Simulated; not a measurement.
# Mn5O8, PBE: a self-consistent calculation at fixed positions

Program: an electronic-structure code (development build), plane waves with its own PAW datasets. The cell is a known structure type with other elements put in, then strained and with its atoms displaced. It was generated, and needn't be a real material.

## Input

Lengths are in Å, energies in eV and positions fractional. Keys for the starting density, mixing and convergence are left out.

```yaml
crystal:
  lattice:
    - [0.017773, 5.64017, -0.017118]
    - [5.328234, -2.803551, 0.016016]
    - [1.62065, 0.018742, -4.590917]
  atoms:
    - { symbol: Mn, position: [0.257865, 0.995491, 0.000958] }
    - { symbol: Mn, position: [0.735356, 0.00968, 0.990143] }
    - { symbol: O, position: [0.086838, 0.154264, 0.108173] }
    - { symbol: O, position: [0.906175, 0.829393, 0.900823] }
    - { symbol: Mn, position: [0.997624, 0.993996, 0.50808] }
    - { symbol: O, position: [0.319919, 0.17896, 0.599812] }
    - { symbol: O, position: [0.141542, 0.818945, 0.4005] }
    - { symbol: O, position: [0.665947, 0.817266, 0.385259] }
    - { symbol: O, position: [0.869322, 0.190345, 0.599786] }
    - { symbol: Mn, position: [0.716133, 0.440945, 0.348616] }
    - { symbol: Mn, position: [0.279599, 0.555476, 0.666113] }
    - { symbol: O, position: [0.599956, 0.197056, 0.072073] }
    - { symbol: O, position: [0.394105, 0.802083, 0.919339] }
kpoints:
  mp_grid: { grid: [4, 4, 4], shift: [0.0, 0.5, 0.5] }
magnetization:
  spin_polarized: false
scf:
  occupations: { method: fermi_dirac }
  lower_state_search: "off"
hamiltonian:
  pseudopotentials: { kind: paw }
  xc: pbe
basis:
  ecutwfc: 420
```

## Result

- Free energy: -24025.2390 eV per cell, -1848.0953 eV per atom (its zero depends on the PAW datasets)
- Energy extrapolated to zero smearing: -24024.8591 eV per cell
- Valence electrons: 123
- k-points at the start of the run: 32
- Spin: not polarised

Electrons near each atom are the smooth valence density's integral over a sphere (radii in Å: Mn 1.40, O 0.95). The spheres may overlap, only waves up to 11 Å⁻¹ are summed, and the values aren't ionic charges.

| Atom | Electrons |
|---|---|
| Mn 1 | 16.68 |
| Mn 2 | 16.65 |
| O 3 | 5.79 |
| O 4 | 5.78 |
| Mn 5 | 17.08 |
| O 6 | 5.72 |
| O 7 | 5.71 |
| O 8 | 5.68 |
| O 9 | 5.73 |
| Mn 10 | 13.97 |
| Mn 11 | 14.01 |
| O 12 | 5.71 |
| O 13 | 5.70 |

Long-wave Fourier components of the smooth valence density, as its integral over the cell times exp(-iG·r), in electrons:

| h k l | d, Å | Re | Im |
|---|---|---|---|
| 0 1 0 | 5.035 | 32.4 | 0.05 |
| 1 0 0 | 4.929 | 8.36 | -0.34 |
| 1 -1 0 | 4.913 | 8.27 | -0.59 |
| 0 0 1 | 4.593 | -0.11 | 1.57 |
| 0 1 1 | 4.146 | 19.1 | 0.27 |
| 1 0 1 | 3.682 | 6.07 | 0.54 |
| 1 -1 -1 | 3.652 | 6.50 | 0.82 |
| 1 -1 1 | 3.120 | -30.7 | 0.36 |
| 1 0 -1 | 3.110 | -28.6 | -1.03 |
| 0 1 -1 | 2.942 | 25.7 | 0.13 |
| 1 1 0 | 2.889 | 22.4 | -0.18 |
| 1 -2 0 | 2.880 | 19.8 | -0.94 |
| 1 1 1 | 2.843 | -28.9 | 1.41 |
| 1 -2 -1 | 2.823 | -29.6 | -0.24 |

This state isn't known to be the ground state.
